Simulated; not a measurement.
# As, PBE: a self-consistent calculation at fixed positions

Program: an electronic-structure code (development build), plane waves with its own PAW datasets. The system is an isolated atom, molecule or cluster in a periodic box.

## Input

Lengths are in Å, energies in eV and positions fractional. Keys for the starting density, mixing and convergence are left out.

```yaml
crystal:
  lattice:
    - [5.729575, 0.0, 0.0]
    - [0.0, 5.914595, 0.0]
    - [0.0, 0.0, 9.143774]
  atoms:
    - { symbol: As, position: [0.386234, 0.035288, 0.080071] }
kpoints:
  mp_grid: { grid: [1, 1, 1], shift: [0.0, 0.0, 0.0] }
magnetization:
  spin_polarized: false
scf:
  occupations: { method: fermi_dirac }
  lower_state_search: "off"
hamiltonian:
  pseudopotentials: { kind: paw }
  xc: pbe
basis:
  ecutwfc: 420
```

## Result

- Free energy: -4851.7222 eV per cell, -4851.7222 eV per atom (its zero depends on the PAW datasets)
- Energy extrapolated to zero smearing: -4851.5163 eV per cell
- Valence electrons: 15
- k-points at the start of the run: 1
- Spin: not polarised

Electrons near each atom are the smooth valence density's integral over a sphere (radii in Å: As 1.40). The spheres may overlap, only waves up to 11 Å⁻¹ are summed, and the values aren't ionic charges.

| Atom | Electrons |
|---|---|
| As 1 | 13.44 |

Long-wave Fourier components of the smooth valence density, as its integral over the cell times exp(-iG·r), in electrons:

| h k l | d, Å | Re | Im |
|---|---|---|---|
| 0 0 1 | 9.144 | 12.4 | -6.82 |
| 0 1 0 | 5.915 | 12.9 | -2.91 |
| 1 0 0 | 5.730 | -9.93 | -8.62 |
| 0 1 1 | 4.966 | 9.42 | -8.35 |
| 0 1 -1 | 4.966 | 12.1 | 3.50 |
| 1 0 1 | 4.855 | -12.2 | -2.63 |
| 1 0 -1 | 4.855 | -4.32 | -11.7 |
| 0 0 2 | 4.572 | 6.51 | -10.3 |
| 1 1 0 | 4.115 | -10.4 | -5.59 |
| 1 -1 0 | 4.115 | -7.00 | -9.51 |
| 1 1 1 | 3.753 | -11.3 | 0.11 |
| 1 1 -1 | 3.753 | -6.15 | -9.50 |
| 1 -1 1 | 3.753 | -10.3 | -4.75 |
| 1 -1 -1 | 3.753 | -1.48 | -11.2 |

This state isn't known to be the ground state.
